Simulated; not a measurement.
# Bi4Cs6, PBEsol: a self-consistent calculation at fixed positions

Program: an electronic-structure code (development build), plane waves with its own PAW datasets. The cell matches entry 4116198 of the Crystallography Open Database, at 0.994 times its volume per atom.

## Input

Lengths are in Å, energies in eV and positions fractional. Keys for the starting density, mixing and convergence are left out.

```yaml
crystal:
  lattice:
    - [5.02895941, 5.15006761, 0.0]
    - [5.02895941, -5.15006761, 0.0]
    - [2.65631652, 0.0, -9.77012343]
  atoms:
    - { symbol: Bi, position: [0.8777, 0.31344, 0.8396] }
    - { symbol: Bi, position: [0.68656, 0.1223, 0.6604] }
    - { symbol: Bi, position: [0.1223, 0.68656, 0.1604] }
    - { symbol: Bi, position: [0.31344, 0.8777, 0.3396] }
    - { symbol: Cs, position: [0.75921, 0.66429, 0.51484] }
    - { symbol: Cs, position: [0.33571, 0.24079, 0.98516] }
    - { symbol: Cs, position: [0.24079, 0.33571, 0.48516] }
    - { symbol: Cs, position: [0.66429, 0.75921, 0.01484] }
    - { symbol: Cs, position: [0.16063, 0.83937, 0.75] }
    - { symbol: Cs, position: [0.83937, 0.16063, 0.25] }
kpoints:
  mp_grid: { grid: [3, 3, 2], shift: [0.5, 0.5, 0.5] }
magnetization:
  spin_polarized: false
scf:
  occupations: { method: fermi_dirac }
  lower_state_search: "off"
hamiltonian:
  pseudopotentials: { kind: paw }
  xc: pbesol
basis:
  ecutwfc: 420
```

## Result

- Free energy: -82486.7034 eV per cell, -8248.6703 eV per atom (its zero depends on the PAW datasets)
- Energy extrapolated to zero smearing: -82486.5352 eV per cell
- Valence electrons: 114
- k-points at the start of the run: 6
- Spin: not polarised

Electrons near each atom are the smooth valence density's integral over a sphere (radii in Å: Bi 1.40, Cs 1.40). The spheres may overlap, only waves up to 11 Å⁻¹ are summed, and the values aren't ionic charges.

| Atom | Electrons |
|---|---|
| Bi 1 | 12.87 |
| Bi 2 | 12.87 |
| Bi 3 | 12.87 |
| Bi 4 | 12.87 |
| Cs 5 | 6.69 |
| Cs 6 | 6.69 |
| Cs 7 | 6.69 |
| Cs 8 | 6.69 |
| Cs 9 | 6.68 |
| Cs 10 | 6.68 |

Long-wave Fourier components of the smooth valence density, as its integral over the cell times exp(-iG·r), in electrons:

| h k l | d, Å | Re | Im |
|---|---|---|---|
| 0 1 0 | 7.064 | 10.0 | 0.00 |
| 1 0 0 | 7.064 | 10.0 | 0.00 |
| 0 1 1 | 6.327 | 16.6 | 0.00 |
| 1 0 1 | 6.327 | -16.6 | 0.00 |
| 0 1 -1 | 5.267 | -30.2 | 0.00 |
| 1 0 -1 | 5.267 | 30.2 | 0.00 |
| 1 -1 0 | 5.150 | -29.3 | 0.00 |
| 0 0 2 | 4.885 | -8.92 | 0.00 |
| 1 1 0 | 4.853 | 7.88 | 0.00 |
| 1 -1 1 | 4.556 | -3.99 | 0.00 |
| 1 -1 -1 | 4.556 | 3.99 | 0.00 |
| 0 1 2 | 4.433 | -5.23 | 0.00 |
| 1 0 2 | 4.433 | -5.23 | 0.00 |
| 1 1 2 | 4.008 | 1.60 | 0.00 |

This state isn't known to be the ground state.
